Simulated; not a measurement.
# Sr2MoRhO6, r2SCAN: a self-consistent calculation at fixed positions

Program: an electronic-structure code (development build), plane waves with its own PAW datasets. The cell is a known structure type with other elements put in, at an estimated volume. It was generated, and needn't be a real material.

## Input

Lengths are in Å, energies in eV and positions fractional. Keys for the starting density, mixing and convergence are left out.

```yaml
crystal:
  lattice:
    - [-0.001433, 5.466834, 0.0]
    - [5.465529, 0.0, 0.0]
    - [2.732725, 2.731921, -3.888374]
  atoms:
    - { symbol: Sr, position: [0.25154, 0.7515, 0.4998] }
    - { symbol: Sr, position: [0.74846, 0.2485, 0.5002] }
    - { symbol: Mo, position: [0.0, 0.0, 0.0] }
    - { symbol: Rh, position: [0.5, 0.5, 0.0] }
    - { symbol: O, position: [0.23148, 0.2408, 0.50606] }
    - { symbol: O, position: [0.76852, 0.7592, 0.49394] }
    - { symbol: O, position: [0.2188, 0.25862, 0.01536] }
    - { symbol: O, position: [0.7812, 0.74138, 0.98464] }
    - { symbol: O, position: [0.26686, 0.77728, 0.0164] }
    - { symbol: O, position: [0.73314, 0.22272, 0.9836] }
kpoints:
  mp_grid: { grid: [4, 4, 5], shift: [0.0, 0.0, 0.0] }
magnetization:
  spin_polarized: false
scf:
  occupations: { method: fermi_dirac }
  lower_state_search: "off"
hamiltonian:
  pseudopotentials: { kind: paw }
  xc: r2scan
basis:
  ecutwfc: 500
```

## Result

- Free energy: -21911.8661 eV per cell, -2191.1866 eV per atom (its zero depends on the PAW datasets)
- Energy extrapolated to zero smearing: -21911.7775 eV per cell
- Valence electrons: 87
- k-points at the start of the run: 42
- Spin: not polarised

Electrons near each atom are the smooth valence density's integral over a sphere (radii in Å: Sr 1.40, Mo 1.40, Rh 1.40, O 0.95). The spheres may overlap, only waves up to 11 Å⁻¹ are summed, and the values aren't ionic charges.

| Atom | Electrons |
|---|---|
| Sr 1 | 8.08 |
| Sr 2 | 8.08 |
| Mo 3 | 13.90 |
| Rh 4 | 17.08 |
| O 5 | 5.82 |
| O 6 | 5.82 |
| O 7 | 5.83 |
| O 8 | 5.83 |
| O 9 | 5.83 |
| O 10 | 5.83 |

Long-wave Fourier components of the smooth valence density, as its integral over the cell times exp(-iG·r), in electrons:

| h k l | d, Å | Re | Im |
|---|---|---|---|
| 1 0 0 | 4.473 | -1.15 | 0.00 |
| 0 1 1 | 4.472 | -2.25 | 0.00 |
| 1 0 1 | 4.471 | -5.12 | 0.00 |
| 0 1 0 | 4.471 | -1.22 | 0.00 |
| 0 0 1 | 3.888 | 20.0 | 0.00 |
| 1 -1 0 | 3.866 | 19.7 | 0.00 |
| 1 1 1 | 3.865 | 19.2 | 0.00 |
| 1 -1 -1 | 2.742 | 16.0 | 0.00 |
| 1 1 0 | 2.741 | 16.3 | 0.00 |
| 1 -1 1 | 2.741 | 16.2 | 0.00 |
| 1 1 2 | 2.741 | 15.4 | 0.00 |
| 2 0 1 | 2.733 | 16.9 | 0.00 |
| 0 2 1 | 2.733 | 17.3 | 0.00 |
| 1 0 -1 | 2.343 | -1.74 | 0.00 |

This state isn't known to be the ground state.
